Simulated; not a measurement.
# Ga4Ti, r2SCAN +U: a self-consistent calculation at fixed positions

Program: an electronic-structure code (development build), plane waves with its own PAW datasets. The cell is a known structure type with other elements put in, then strained and with its atoms displaced. It was generated, and needn't be a real material.

## Input

Lengths are in Å, energies in eV and positions fractional. Keys for the starting density, mixing and convergence are left out.

```yaml
crystal:
  lattice:
    - [0.00218, 4.188442, 0.013167]
    - [4.148251, 0.00218, 0.015366]
    - [2.056581, 2.079344, -5.048414]
  atoms:
    - { symbol: Ga, position: [0.758102, 0.272665, 0.476409] }
    - { symbol: Ga, position: [0.233637, 0.717713, 0.497824] }
    - { symbol: Ga, position: [0.375473, 0.430832, 0.260591] }
    - { symbol: Ga, position: [0.619767, 0.600596, 0.782513] }
    - { symbol: Ti, position: [0.985235, 0.047113, 0.984458] }
kpoints:
  mp_grid: { grid: [5, 5, 4], shift: [0.0, 0.0, 0.0] }
magnetization:
  spin_polarized: true
scf:
  occupations: { method: tetrahedron }
hamiltonian:
  pseudopotentials: { kind: paw }
  xc: r2scan
  hubbard:
    projectors: all-electron-ortho-atomic
    sites: [{ species: Ti, l: d, u_eff: 2.89 }]
basis:
  ecutwfc: 500
```

## Result

- Free energy: -17662.2499 eV per cell, -3532.4500 eV per atom (its zero depends on the PAW datasets)
- Valence electrons: 64
- k-points at the start of the run: 51
- Spin: collinear
- Total spin moment of the cell: about 2.0 μB

Electrons near each atom are the smooth valence density's integral over a sphere (radii in Å: Ga 1.40, Ti 1.40). The spheres may overlap, only waves up to 11 Å⁻¹ are summed, and the values aren't ionic charges. The spin moments are the program's own, from other spheres that don't overlap.

| Atom | Electrons | Spin moment, μB |
|---|---|---|
| Ga 1 | 12.33 | -0.01 |
| Ga 2 | 12.51 | 0.00 |
| Ga 3 | 12.73 | 0.00 |
| Ga 4 | 12.38 | 0.00 |
| Ti 5 | 10.46 | 1.73 |

Eigenvalues of the Hubbard occupation matrices (spin up; spin down):

- Ti 5 3d: 0.09 0.11 0.14 0.96 0.98; 0.04 0.04 0.07 0.08 0.09

Long-wave Fourier components of the smooth valence density, as its integral over the cell times exp(-iG·r), in electrons:

| h k l | d, Å | Re | Im |
|---|---|---|---|
| 0 0 1 | 5.062 | -11.1 | -1.06 |
| 1 0 0 | 3.879 | -4.75 | 0.62 |
| 1 0 1 | 3.862 | -6.99 | 3.48 |
| 0 1 0 | 3.849 | -13.0 | -0.88 |
| 0 1 1 | 3.829 | -0.83 | 1.24 |
| 1 1 1 | 2.949 | 6.77 | -7.07 |
| 1 -1 0 | 2.946 | 6.05 | 4.83 |
| 1 0 -1 | 2.636 | 14.9 | 1.72 |
| 0 1 -1 | 2.627 | 17.6 | -2.45 |
| 1 0 2 | 2.620 | 15.3 | -0.95 |
| 0 1 2 | 2.609 | 18.1 | -5.55 |
| 1 1 0 | 2.559 | 26.6 | -0.74 |
| 1 -1 1 | 2.547 | 26.7 | 4.09 |
| 1 -1 -1 | 2.545 | 19.8 | -0.26 |

This state isn't known to be the ground state.
